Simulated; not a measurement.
# ZrBi, LDA: a self-consistent calculation at fixed positions

Program: an electronic-structure code (development build), plane waves with its own PAW datasets. The cell is a known structure type with other elements put in, at an estimated volume, with no exact symmetry. It was generated, and needn't be a real material.

## Input

Lengths are in Å, energies in eV and positions fractional. Keys for the starting density, mixing and convergence are left out.

```yaml
crystal:
  lattice:
    - [-0.04360712, 2.89735448, 2.89049651]
    - [3.00478974, -0.05461924, 2.90150962]
    - [2.95951659, 2.86309444, -0.00934609]
  atoms:
    - { symbol: Zr, position: [0.02433, 0.995377, 0.03509] }
    - { symbol: Bi, position: [0.500575, 0.449444, 0.547777] }
kpoints:
  mp_grid: { grid: [5, 5, 5], shift: [0.0, 0.5, 0.5] }
magnetization:
  spin_polarized: false
scf:
  occupations: { method: fermi_dirac, width: 0.1164 }
  lower_state_search: "off"
hamiltonian:
  pseudopotentials: { kind: paw }
  xc: lda
basis:
  ecutwfc: 420
```

## Result

- Free energy: -16163.6434 eV per cell, -8081.8217 eV per atom (its zero depends on the PAW datasets)
- Energy extrapolated to zero smearing: -16163.6102 eV per cell
- Valence electrons: 27
- k-points at the start of the run: 63
- Spin: not polarised

Electrons near each atom are the smooth valence density's integral over a sphere (radii in Å: Zr 1.40, Bi 1.40). The spheres may overlap, only waves up to 11 Å⁻¹ are summed, and the values aren't ionic charges.

| Atom | Electrons |
|---|---|
| Zr 1 | 10.07 |
| Bi 2 | 13.22 |

Long-wave Fourier components of the smooth valence density, as its integral over the cell times exp(-iG·r), in electrons:

| h k l | d, Å | Re | Im |
|---|---|---|---|
| 0 1 0 | 3.433 | -1.82 | -2.66 |
| 1 0 0 | 3.415 | -2.35 | -1.01 |
| 0 0 1 | 3.364 | -2.00 | 1.18 |
| 1 1 1 | 3.349 | -2.62 | -2.39 |
| 0 1 1 | 3.003 | 13.7 | -1.00 |
| 1 0 1 | 2.906 | 12.5 | -4.33 |
| 1 1 0 | 2.901 | 12.8 | 1.62 |
| 1 -1 0 | 2.121 | 8.08 | -2.17 |
| 1 2 1 | 2.087 | 7.71 | 0.47 |
| 1 0 -1 | 2.086 | 7.90 | 1.61 |
| 0 1 -1 | 2.060 | 6.96 | 3.48 |
| 1 1 2 | 2.058 | 7.23 | -3.09 |
| 2 1 1 | 2.046 | 7.42 | -1.52 |
| 0 2 1 | 1.816 | -0.74 | -1.59 |

This state isn't known to be the ground state.
